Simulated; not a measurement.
# MoKRb2F6, PBE: a self-consistent calculation at fixed positions

Program: an electronic-structure code (development build), plane waves with its own PAW datasets. The cell is a slab in vacuum. It was generated, and needn't be a real material.

## Input

Lengths are in Å, energies in eV and positions fractional. Keys for the starting density, mixing and convergence are left out.

```yaml
crystal:
  lattice:
    - [6.099878, 0.0, 0.0]
    - [2.888642, -5.563851, 0.0]
    - [0.0, 0.0, 14.432816]
  atoms:
    - { symbol: Mo, position: [0.280429, 0.28362, 0.315737] }
    - { symbol: K, position: [0.62232, 0.622588, 0.139197] }
    - { symbol: Rb, position: [0.292967, 0.294569, 0.051266] }
    - { symbol: Rb, position: [0.951693, 0.953004, 0.234902] }
    - { symbol: F, position: [0.250804, 0.810299, 0.046486] }
    - { symbol: F, position: [0.821293, 0.258884, 0.040089] }
    - { symbol: F, position: [0.969078, 0.449089, 0.243165] }
    - { symbol: F, position: [0.434098, 0.991972, 0.23744] }
    - { symbol: F, position: [0.442785, 0.435726, 0.239376] }
    - { symbol: F, position: [0.805383, 0.809796, 0.040165] }
kpoints:
  mp_grid: { grid: [4, 3, 1], shift: [0.0, 0.5, 0.0] }
magnetization:
  spin_polarized: false
scf:
  occupations: { method: fermi_dirac }
  lower_state_search: "off"
hamiltonian:
  pseudopotentials: { kind: paw }
  xc: pbe
basis:
  ecutwfc: 420
```

## Result

- Free energy: -17877.4216 eV per cell, -1787.7422 eV per atom (its zero depends on the PAW datasets)
- Energy extrapolated to zero smearing: -17877.1157 eV per cell
- Valence electrons: 83
- k-points at the start of the run: 7
- Spin: not polarised

Electrons near each atom are the smooth valence density's integral over a sphere (radii in Å: Mo 1.40, K 1.40, Rb 1.40, F 0.96). The spheres may overlap, only waves up to 11 Å⁻¹ are summed, and the values aren't ionic charges.

| Atom | Electrons |
|---|---|
| Mo 1 | 12.66 |
| K 2 | 7.99 |
| Rb 3 | 7.43 |
| Rb 4 | 7.43 |
| F 5 | 6.56 |
| F 6 | 6.56 |
| F 7 | 6.69 |
| F 8 | 6.69 |
| F 9 | 6.69 |
| F 10 | 6.55 |

Long-wave Fourier components of the smooth valence density, as its integral over the cell times exp(-iG·r), in electrons:

| h k l | d, Å | Re | Im |
|---|---|---|---|
| 0 0 1 | 14.433 | 31.0 | -56.4 |
| 0 0 2 | 7.216 | -13.3 | -17.9 |
| 0 1 0 | 5.564 | -4.22 | -9.06 |
| 1 0 0 | 5.414 | -3.37 | -8.45 |
| 1 1 0 | 5.283 | -9.92 | 1.37 |
| 0 1 1 | 5.191 | -7.98 | 11.9 |
| 0 1 -1 | 5.191 | 9.63 | 2.09 |
| 1 0 1 | 5.069 | -7.65 | 11.6 |
| 1 0 -1 | 5.069 | 9.61 | 2.28 |
| 1 1 1 | 4.961 | 6.93 | 6.27 |
| 1 1 -1 | 4.961 | 4.72 | -14.1 |
| 0 0 3 | 4.811 | 15.9 | 5.97 |
| 0 1 2 | 4.406 | 15.9 | 9.30 |
| 0 1 -2 | 4.406 | -6.66 | 7.30 |

This state isn't known to be the ground state.
